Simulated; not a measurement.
# Ni3Pt4, PBE: a self-consistent calculation at fixed positions

Program: an electronic-structure code (development build), plane waves with its own PAW datasets. The cell is a crystal's, with a point defect. It was generated, and needn't be a real material.

## Input

Lengths are in Å, energies in eV and positions fractional. Keys for the starting density, mixing and convergence are left out.

```yaml
crystal:
  lattice:
    - [3.777831, 3.600312, 0.04881]
    - [3.808666, -3.633597, 0.130553]
    - [-0.088174, 0.043376, -3.81489]
  atoms:
    - { symbol: Ni, position: [0.244485, 0.243142, 0.478234] }
    - { symbol: Ni, position: [0.740202, 0.765755, 0.498831] }
    - { symbol: Pt, position: [0.47824, 0.004505, 0.979536] }
    - { symbol: Pt, position: [0.489747, 0.515513, 0.027574] }
    - { symbol: Ni, position: [0.976199, 0.98344, 0.991666] }
    - { symbol: Pt, position: [0.222358, 0.765583, 0.50139] }
    - { symbol: Pt, position: [0.773294, 0.223515, 0.490007] }
kpoints:
  mp_grid: { grid: [4, 4, 5], shift: [0.5, 0.5, 0.0] }
magnetization:
  spin_polarized: false
scf:
  occupations: { method: fermi_dirac }
  lower_state_search: "off"
hamiltonian:
  pseudopotentials: { kind: paw }
  xc: pbe
basis:
  ecutwfc: 420
```

## Result

- Free energy: -67609.9843 eV per cell, -9658.5692 eV per atom (its zero depends on the PAW datasets)
- Energy extrapolated to zero smearing: -67609.7719 eV per cell
- Valence electrons: 126
- k-points at the start of the run: 40
- Spin: not polarised

Electrons near each atom are the smooth valence density's integral over a sphere (radii in Å: Ni 1.38, Pt 1.40). The spheres may overlap, only waves up to 11 Å⁻¹ are summed, and the values aren't ionic charges.

| Atom | Electrons |
|---|---|
| Ni 1 | 17.74 |
| Ni 2 | 17.83 |
| Pt 3 | 17.27 |
| Pt 4 | 17.06 |
| Ni 5 | 17.86 |
| Pt 6 | 17.17 |
| Pt 7 | 17.08 |

Long-wave Fourier components of the smooth valence density, as its integral over the cell times exp(-iG·r), in electrons:

| h k l | d, Å | Re | Im |
|---|---|---|---|
| 0 1 0 | 5.253 | 22.4 | 2.79 |
| 1 0 0 | 5.212 | -9.41 | -0.54 |
| 0 0 1 | 3.811 | -15.0 | -2.65 |
| 1 1 0 | 3.790 | 10.5 | 2.56 |
| 1 -1 0 | 3.616 | 19.8 | 3.37 |
| 0 1 -1 | 3.159 | 11.3 | -1.91 |
| 1 0 -1 | 3.100 | -10.3 | -1.39 |
| 1 0 1 | 3.053 | -12.1 | 0.80 |
| 0 1 1 | 3.016 | 6.33 | 5.75 |
| 1 1 -1 | 2.752 | 18.7 | 2.42 |
| 1 -1 1 | 2.653 | 6.31 | -5.27 |
| 1 1 1 | 2.627 | 18.3 | 0.53 |
| 0 2 0 | 2.627 | -12.0 | 0.38 |
| 2 0 0 | 2.606 | -12.5 | 4.56 |

This state isn't known to be the ground state.
